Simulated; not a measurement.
# Si2NdOs2, PBE: a self-consistent calculation at fixed positions

Program: an electronic-structure code (development build), plane waves with its own PAW datasets. The cell is a known structure type with other elements put in, at an estimated volume. It was generated, and needn't be a real material.

## Input

Lengths are in Å, energies in eV and positions fractional. Keys for the starting density, mixing and convergence are left out.

```yaml
crystal:
  lattice:
    - [0.0, 4.076284, 0.0]
    - [4.076284, 0.0, 0.0]
    - [2.038142, 2.038142, -5.100501]
  atoms:
    - { symbol: Si, position: [0.38, 0.38, 0.24] }
    - { symbol: Si, position: [0.62, 0.62, 0.76] }
    - { symbol: Nd, position: [0.0, 0.0, 0.0] }
    - { symbol: Os, position: [0.75, 0.25, 0.5] }
    - { symbol: Os, position: [0.25, 0.75, 0.5] }
kpoints:
  mp_grid: { grid: [5, 5, 4], shift: [0.0, 0.0, 0.0] }
magnetization:
  spin_polarized: false
scf:
  occupations: { method: gaussian, width: 0.0715 }
  lower_state_search: "off"
hamiltonian:
  pseudopotentials: { kind: paw }
  xc: pbe
basis:
  ecutwfc: 420
```

## Result

- Free energy: -31373.3055 eV per cell, -6274.6611 eV per atom (its zero depends on the PAW datasets)
- Energy extrapolated to zero smearing: -31373.2852 eV per cell
- Valence electrons: 54
- k-points at the start of the run: 33
- Spin: not polarised

Electrons near each atom are the smooth valence density's integral over a sphere (radii in Å: Si 1.40, Nd 1.40, Os 1.40). The spheres may overlap, only waves up to 11 Å⁻¹ are summed, and the values aren't ionic charges.

| Atom | Electrons |
|---|---|
| Si 1 | 4.03 |
| Si 2 | 4.03 |
| Nd 3 | 11.56 |
| Os 4 | 15.06 |
| Os 5 | 15.06 |

Long-wave Fourier components of the smooth valence density, as its integral over the cell times exp(-iG·r), in electrons:

| h k l | d, Å | Re | Im |
|---|---|---|---|
| 0 0 1 | 5.101 | -15.3 | 0.00 |
| 0 1 0 | 3.785 | 5.78 | 0.00 |
| 0 1 1 | 3.785 | 5.78 | 0.00 |
| 1 0 0 | 3.785 | 5.78 | 0.00 |
| 1 0 1 | 3.785 | 5.78 | 0.00 |
| 1 1 1 | 2.882 | -9.35 | 0.00 |
| 1 -1 0 | 2.882 | -9.35 | 0.00 |
| 0 1 2 | 2.611 | 6.21 | 0.00 |
| 0 1 -1 | 2.611 | 6.21 | 0.00 |
| 1 0 2 | 2.611 | 6.21 | 0.00 |
| 1 0 -1 | 2.611 | 6.21 | 0.00 |
| 0 0 2 | 2.550 | 18.7 | 0.00 |
| 1 1 0 | 2.509 | 19.7 | 0.00 |
| 1 1 2 | 2.509 | 19.7 | 0.00 |

This state isn't known to be the ground state.
